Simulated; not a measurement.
# F3Mo, a composed functional: a self-consistent calculation at fixed positions

Program: an electronic-structure code (development build), plane waves with its own PAW datasets. The cell is a crystal's, with a point defect. It was generated, and needn't be a real material.

## Input

Lengths are in Å, energies in eV and positions fractional. Keys for the starting density, mixing and convergence are left out.

```yaml
crystal:
  lattice:
    - [3.83588, -0.004504, -0.035204]
    - [-0.004504, 3.8213, -0.02219]
    - [-0.035204, -0.02219, 3.813614]
  atoms:
    - { symbol: F, position: [0.49816, 0.98069, 0.994379] }
    - { symbol: Mo, position: [0.998163, 0.503856, 0.999561] }
    - { symbol: F, position: [0.993918, 0.005068, 0.506355] }
    - { symbol: F, position: [0.006919, 0.995635, 0.992777] }
kpoints:
  mp_grid: { grid: [5, 5, 5], shift: [0.5, 0.5, 0.5] }
magnetization:
  spin_polarized: false
scf:
  occupations: { method: fermi_dirac }
  lower_state_search: "off"
hamiltonian:
  pseudopotentials: { kind: paw }
  xc: { exchange: r2scan, correlation: pbesol }
basis:
  ecutwfc: 500
```

## Result

- Free energy: -7399.5715 eV per cell, -1849.8929 eV per atom (its zero depends on the PAW datasets)
- Energy extrapolated to zero smearing: -7399.5203 eV per cell
- Valence electrons: 35
- k-points at the start of the run: 63
- Spin: not polarised

Electrons near each atom are the smooth valence density's integral over a sphere (radii in Å: F 0.96, Mo 1.40). The spheres may overlap, only waves up to 11 Å⁻¹ are summed, and the values aren't ionic charges.

| Atom | Electrons |
|---|---|
| F 1 | 6.70 |
| Mo 2 | 12.32 |
| F 3 | 6.70 |
| F 4 | 6.91 |

Long-wave Fourier components of the smooth valence density, as the integral over the cell of the density times exp(-iG·r), in electrons:

| h k l | d, Å | Re | Im |
|---|---|---|---|
| 1 0 0 | 3.835 | 15.0 | 0.02 |
| 0 1 0 | 3.821 | 9.01 | 0.95 |
| 0 0 1 | 3.813 | 15.0 | 0.74 |
| 1 0 -1 | 2.729 | 1.62 | -0.66 |
| 0 1 -1 | 2.715 | -1.81 | 0.54 |
| 1 -1 0 | 2.710 | -1.79 | 0.34 |
| 1 1 0 | 2.704 | -1.75 | -0.66 |
| 0 1 1 | 2.683 | -1.81 | 1.70 |
| 1 0 1 | 2.679 | 1.55 | -0.13 |
| 1 1 -1 | 2.228 | -9.82 | -0.81 |
| 1 -1 -1 | 2.214 | -9.72 | -0.52 |
| 1 -1 1 | 2.204 | -9.69 | -0.12 |
| 1 1 1 | 2.184 | -9.53 | -0.41 |
| 2 0 0 | 1.918 | 15.3 | 0.13 |

This state isn't known to be the ground state.
